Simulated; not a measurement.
# Ga4Cs2, LDA with spin-orbit coupling: a self-consistent calculation at fixed positions

Program: an electronic-structure code (development build), plane waves with its own PAW datasets. The cell is a known structure type with other elements put in, at an estimated volume. It was generated, and needn't be a real material.

## Input

Lengths are in Å, energies in eV and positions fractional. Keys for the starting density, mixing and convergence are left out.

```yaml
crystal:
  lattice:
    - [4.309743, 0.0, 0.0]
    - [0.0, 4.309743, 0.0]
    - [0.0, 0.0, 8.826936]
  atoms:
    - { symbol: Ga, position: [0.0, 0.5, 0.33] }
    - { symbol: Ga, position: [0.5, 0.0, 0.67] }
    - { symbol: Ga, position: [0.0, 0.0, 0.0] }
    - { symbol: Ga, position: [0.5, 0.5, 0.0] }
    - { symbol: Cs, position: [0.0, 0.5, 0.735] }
    - { symbol: Cs, position: [0.5, 0.0, 0.265] }
kpoints:
  mp_grid: { grid: [4, 4, 2], shift: [0.0, 0.0, 0.0] }
magnetization:
  noncollinear: true
  spin_orbit: true
scf:
  occupations: { method: cold, width: 0.2384 }
hamiltonian:
  pseudopotentials: { kind: paw_fr }
  xc: lda
basis:
  ecutwfc: 420
```

## Result

- Free energy: -25842.0408 eV per cell, -4307.0068 eV per atom (its zero depends on the PAW datasets)
- Energy extrapolated to zero smearing: -25842.0283 eV per cell
- Valence electrons: 70
- k-points at the start of the run: 12
- Spin: spinor wavefunctions, with every site's spin moment under 0.01 μB

Electrons near each atom are the smooth valence density's integral over a sphere (radii in Å: Ga 1.40, Cs 1.40). The spheres may overlap, only waves up to 11 Å⁻¹ are summed, and the values aren't ionic charges.

| Atom | Electrons |
|---|---|
| Ga 1 | 11.79 |
| Ga 2 | 11.79 |
| Ga 3 | 11.84 |
| Ga 4 | 11.84 |
| Cs 5 | 6.80 |
| Cs 6 | 6.80 |

Long-wave Fourier components of the smooth valence density, as its integral over the cell times exp(-iG·r), in electrons:

| h k l | d, Å | Re | Im |
|---|---|---|---|
| 0 0 1 | 8.827 | 11.4 | 0.00 |
| 0 0 2 | 4.413 | -0.11 | 0.00 |
| 0 1 1 | 3.873 | 0.00 | 9.05 |
| 0 1 -1 | 3.873 | 0.00 | -9.05 |
| 1 0 1 | 3.873 | 0.00 | -9.05 |
| 1 0 -1 | 3.873 | 0.00 | 9.05 |
| 0 1 2 | 3.083 | 0.00 | -14.3 |
| 0 1 -2 | 3.083 | 0.00 | 14.3 |
| 1 0 2 | 3.083 | 0.00 | 14.3 |
| 1 0 -2 | 3.083 | 0.00 | -14.3 |
| 1 1 0 | 3.047 | -6.13 | 0.00 |
| 1 -1 0 | 3.047 | -6.13 | 0.00 |
| 0 0 3 | 2.942 | 37.3 | 0.00 |
| 1 1 1 | 2.881 | 26.7 | 0.00 |

This state isn't known to be the ground state.
